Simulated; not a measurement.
# Sn3Rh3Tb3, r2SCAN: a self-consistent calculation at fixed positions

Program: an electronic-structure code (development build), plane waves with its own PAW datasets. The cell is a known structure type with other elements put in, at an estimated volume. It was generated, and needn't be a real material.

## Input

Lengths are in Å, energies in eV and positions fractional. Keys for the starting density, mixing and convergence are left out.

```yaml
crystal:
  lattice:
    - [3.848143, 6.665176, 0.0]
    - [-3.848143, 6.665176, 0.0]
    - [0.0, 0.0, 3.767984]
  atoms:
    - { symbol: Sn, position: [0.7349, 0.2651, 0.5] }
    - { symbol: Sn, position: [0.2651, 0.0, 0.5] }
    - { symbol: Sn, position: [0.0, 0.7349, 0.5] }
    - { symbol: Rh, position: [0.3333, 0.3334, 0.5] }
    - { symbol: Rh, position: [0.6667, 0.6666, 0.5] }
    - { symbol: Tb, position: [0.40225, 0.59775, 0.0] }
    - { symbol: Tb, position: [0.59775, 0.0, 0.0] }
    - { symbol: Tb, position: [0.0, 0.40225, 0.0] }
    - { symbol: Rh, position: [0.0, 0.0, 0.0] }
kpoints:
  mp_grid: { grid: [3, 3, 5], shift: [0.0, 0.0, 0.5] }
magnetization:
  spin_polarized: false
scf:
  occupations: { method: fermi_dirac, width: 0.0182 }
  lower_state_search: standard
hamiltonian:
  pseudopotentials: { kind: paw }
  xc: r2scan
basis:
  ecutwfc: 500
```

## Result

- Free energy: -67223.6019 eV per cell, -7469.2891 eV per atom (its zero depends on the PAW datasets)
- Energy extrapolated to zero smearing: -67223.5972 eV per cell
- Valence electrons: 150
- k-points at the start of the run: 23 (the crystal's symmetry wasn't imposed)
- Spin: not polarised

Electrons near each atom are the smooth valence density's integral over a sphere (radii in Å: Sn 1.40, Rh 1.40, Tb 1.40). The spheres may overlap, only waves up to 11 Å⁻¹ are summed, and the values aren't ionic charges.

| Atom | Electrons |
|---|---|
| Sn 1 | 12.37 |
| Sn 2 | 12.38 |
| Sn 3 | 12.37 |
| Rh 4 | 16.30 |
| Rh 5 | 16.30 |
| Tb 6 | 16.82 |
| Tb 7 | 16.82 |
| Tb 8 | 16.82 |
| Rh 9 | 16.36 |

Long-wave Fourier components of the smooth valence density, as its integral over the cell times exp(-iG·r), in electrons:

| h k l | d, Å | Re | Im |
|---|---|---|---|
| 0 1 0 | 6.665 | -0.71 | 0.00 |
| 1 0 0 | 6.665 | -0.70 | 0.00 |
| 1 1 0 | 6.665 | -0.70 | 0.00 |
| 1 -1 0 | 3.848 | 9.17 | 7.17 |
| 1 2 0 | 3.848 | 9.18 | 7.17 |
| 2 1 0 | 3.848 | 9.17 | -7.17 |
| 0 0 1 | 3.768 | -1.47 | 0.00 |
| 0 2 0 | 3.333 | 12.3 | -0.01 |
| 2 0 0 | 3.333 | 12.3 | 0.01 |
| 2 2 0 | 3.333 | 12.3 | -0.01 |
| 0 1 1 | 3.280 | 8.26 | -0.01 |
| 0 1 -1 | 3.280 | 8.26 | -0.01 |
| 1 0 1 | 3.280 | 8.25 | 0.00 |
| 1 0 -1 | 3.280 | 8.25 | 0.00 |

This state isn't known to be the ground state.
